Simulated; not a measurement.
# GeS, r2SCAN: a self-consistent calculation at fixed positions

Program: an electronic-structure code (development build), plane waves with its own PAW datasets. The cell is a known structure type with other elements put in, at an estimated volume, with no exact symmetry. It was generated, and needn't be a real material.

## Input

Lengths are in Å, energies in eV and positions fractional. Keys for the starting density, mixing and convergence are left out.

```yaml
crystal:
  lattice:
    - [-0.03566094, 2.63227002, 2.45315403]
    - [2.72080798, -0.10877099, 2.52626408]
    - [2.67099453, 2.65556661, -0.05895754]
  atoms:
    - { symbol: Ge, position: [0.965383, 0.047037, 0.011335] }
    - { symbol: S, position: [0.479702, 0.480327, 0.4804] }
kpoints:
  mp_grid: { grid: [6, 6, 6], shift: [0.0, 0.5, 0.0] }
magnetization:
  spin_polarized: false
scf:
  occupations: { method: fermi_dirac }
  lower_state_search: "off"
hamiltonian:
  pseudopotentials: { kind: paw }
  xc: r2scan
basis:
  ecutwfc: 500
```

## Result

- Free energy: -5208.8624 eV per cell, -2604.4312 eV per atom (its zero depends on the PAW datasets)
- Energy extrapolated to zero smearing: -5208.8583 eV per cell
- Valence electrons: 20
- k-points at the start of the run: 108
- Spin: not polarised

Electrons near each atom are the smooth valence density's integral over a sphere (radii in Å: Ge 1.40, S 1.32). The spheres may overlap, only waves up to 11 Å⁻¹ are summed, and the values aren't ionic charges.

| Atom | Electrons |
|---|---|
| Ge 1 | 12.80 |
| S 2 | 5.39 |

Long-wave Fourier components of the smooth valence density, as the integral over the cell of the density times exp(-iG·r), in electrons:

| h k l | d, Å | Re | Im |
|---|---|---|---|
| 0 1 0 | 3.136 | 6.62 | -3.18 |
| 0 0 1 | 3.063 | 7.00 | -1.01 |
| 1 0 0 | 3.018 | 6.79 | 1.75 |
| 1 1 1 | 2.969 | 7.07 | -2.32 |
| 0 1 1 | 2.713 | 10.6 | -2.65 |
| 1 0 1 | 2.695 | 11.0 | 1.85 |
| 1 1 0 | 2.517 | 10.4 | -0.16 |
| 1 -1 0 | 1.942 | 6.91 | 3.49 |
| 0 1 -1 | 1.887 | 7.35 | -1.52 |
| 1 1 2 | 1.882 | 7.29 | -1.23 |
| 1 2 1 | 1.849 | 6.58 | -2.67 |
| 1 0 -1 | 1.841 | 7.01 | 1.94 |
| 2 1 1 | 1.795 | 6.99 | 0.66 |
| 1 -1 1 | 1.654 | 5.45 | 2.70 |

This state isn't known to be the ground state.
